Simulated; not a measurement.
# NpB2, LDA with spin-orbit coupling: a self-consistent calculation at fixed positions

Program: an electronic-structure code (development build), plane waves with its own PAW datasets. The cell is a known structure type with other elements put in, at an estimated volume. It was generated, and needn't be a real material.

## Input

Lengths are in Å, energies in eV and positions fractional. Keys for the starting density, mixing and convergence are left out.

```yaml
crystal:
  lattice:
    - [1.783298, 3.088761, 0.0]
    - [-1.783298, 3.088761, 0.0]
    - [0.0, 0.0, 3.414185]
  atoms:
    - { symbol: Np, position: [0.0, 0.0, 0.0] }
    - { symbol: B, position: [0.3333, 0.3334, 0.5] }
    - { symbol: B, position: [0.6666, 0.6667, 0.5] }
kpoints:
  mp_grid: { grid: [6, 6, 5], shift: [0.0, 0.0, 0.0] }
magnetization:
  noncollinear: true
  spin_orbit: true
scf:
  occupations: { method: fermi_dirac }
hamiltonian:
  pseudopotentials: { kind: paw_fr }
  xc: lda
basis:
  ecutwfc: 420
```

## Result

- Free energy: -14565.8083 eV per cell, -4855.2694 eV per atom (its zero depends on the PAW datasets)
- Energy extrapolated to zero smearing: -14565.6570 eV per cell
- Valence electrons: 21
- k-points at the start of the run: 39
- Spin: spinor wavefunctions, with every site's spin moment under 0.01 μB

Electrons near each atom are the smooth valence density's integral over a sphere (radii in Å: Np 1.40, B 1.15). The spheres may overlap, only waves up to 11 Å⁻¹ are summed, and the values aren't ionic charges.

| Atom | Electrons |
|---|---|
| Np 1 | 12.20 |
| B 2 | 2.83 |
| B 3 | 2.83 |

Long-wave Fourier components of the smooth valence density, as the integral over the cell of the density times exp(-iG·r), in electrons:

| h k l | d, Å | Re | Im |
|---|---|---|---|
| 0 0 1 | 3.414 | 4.45 | 0.00 |
| 0 1 0 | 3.089 | 5.25 | 0.00 |
| 1 0 0 | 3.089 | 5.25 | 0.00 |
| 1 1 0 | 3.089 | 5.25 | 0.00 |
| 0 1 1 | 2.291 | 4.60 | 0.00 |
| 0 1 -1 | 2.291 | 4.60 | 0.00 |
| 1 0 1 | 2.291 | 4.60 | 0.00 |
| 1 0 -1 | 2.291 | 4.60 | 0.00 |
| 1 1 1 | 2.291 | 4.60 | 0.00 |
| 1 1 -1 | 2.291 | 4.60 | 0.00 |
| 1 -1 0 | 1.783 | 2.46 | 0.00 |
| 1 2 0 | 1.783 | 2.46 | 0.00 |
| 2 1 0 | 1.783 | 2.46 | 0.00 |
| 0 0 2 | 1.707 | 1.88 | 0.00 |

A later search on this cell and these settings reached a lower state, so the state above isn't the ground state. An open f shell has many self-consistent states, and a run often ends in a higher one.
